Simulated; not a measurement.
# P2Na6, r2SCAN: a self-consistent calculation at fixed positions

Program: an electronic-structure code (development build), plane waves with its own PAW datasets. The cell is strained, with displaced atoms. It was generated, and needn't be a real material.

## Input

Lengths are in Å, energies in eV and positions fractional. Keys for the starting density, mixing and convergence are left out.

```yaml
crystal:
  lattice:
    - [5.109651, -0.014859, -0.015249]
    - [-2.567694, 4.440939, 0.005025]
    - [-0.026938, -0.005304, 9.039245]
  atoms:
    - { symbol: P, position: [0.27901, 0.610397, 0.255575] }
    - { symbol: P, position: [0.660331, 0.332393, 0.695555] }
    - { symbol: Na, position: [0.935446, 0.931768, 0.25039] }
    - { symbol: Na, position: [0.007039, 0.992473, 0.742716] }
    - { symbol: Na, position: [0.315463, 0.624684, 0.599755] }
    - { symbol: Na, position: [0.641353, 0.322647, 0.081981] }
    - { symbol: Na, position: [0.428377, 0.754681, 0.915093] }
    - { symbol: Na, position: [0.676299, 0.33581, 0.405111] }
kpoints:
  mp_grid: { grid: [4, 4, 2], shift: [0.5, 0.0, 0.5] }
magnetization:
  spin_polarized: false
scf:
  occupations: { method: fermi_dirac, width: 0.0311 }
  lower_state_search: "off"
hamiltonian:
  pseudopotentials: { kind: paw }
  xc: r2scan
basis:
  ecutwfc: 500
```

## Result

- Free energy: -10452.9232 eV per cell, -1306.6154 eV per atom (its zero depends on the PAW datasets)
- Energy extrapolated to zero smearing: -10452.9232 eV per cell
- Valence electrons: 64
- k-points at the start of the run: 16
- Spin: not polarised

Electrons near each atom are the smooth valence density's integral over a sphere (radii in Å: P 1.39, Na 1.40). The spheres may overlap, only waves up to 11 Å⁻¹ are summed, and the values aren't ionic charges.

| Atom | Electrons |
|---|---|
| P 1 | 4.25 |
| P 2 | 4.29 |
| Na 3 | 8.29 |
| Na 4 | 8.28 |
| Na 5 | 8.27 |
| Na 6 | 8.21 |
| Na 7 | 8.22 |
| Na 8 | 8.32 |

Long-wave Fourier components of the smooth valence density, as the integral over the cell of the density times exp(-iG·r), in electrons:

| h k l | d, Å | Re | Im |
|---|---|---|---|
| 0 0 1 | 9.039 | -1.39 | 0.06 |
| 0 0 2 | 4.520 | -8.73 | -2.71 |
| 1 -1 0 | 4.438 | -1.74 | -0.40 |
| 0 1 0 | 4.434 | -2.34 | 2.28 |
| 1 0 0 | 4.416 | -5.95 | 4.54 |
| 1 -1 -1 | 3.991 | 8.38 | -0.31 |
| 0 1 -1 | 3.982 | 11.3 | 0.06 |
| 0 1 1 | 3.979 | -1.53 | 4.67 |
| 1 0 -1 | 3.977 | -14.3 | 2.82 |
| 1 -1 1 | 3.977 | -8.38 | 0.76 |
| 1 0 1 | 3.959 | 5.49 | 0.12 |
| 1 -1 -2 | 3.174 | -16.5 | 1.45 |
| 1 0 -2 | 3.168 | -15.7 | 1.68 |
| 0 1 -2 | 3.167 | -12.7 | -7.59 |

This state isn't known to be the ground state.
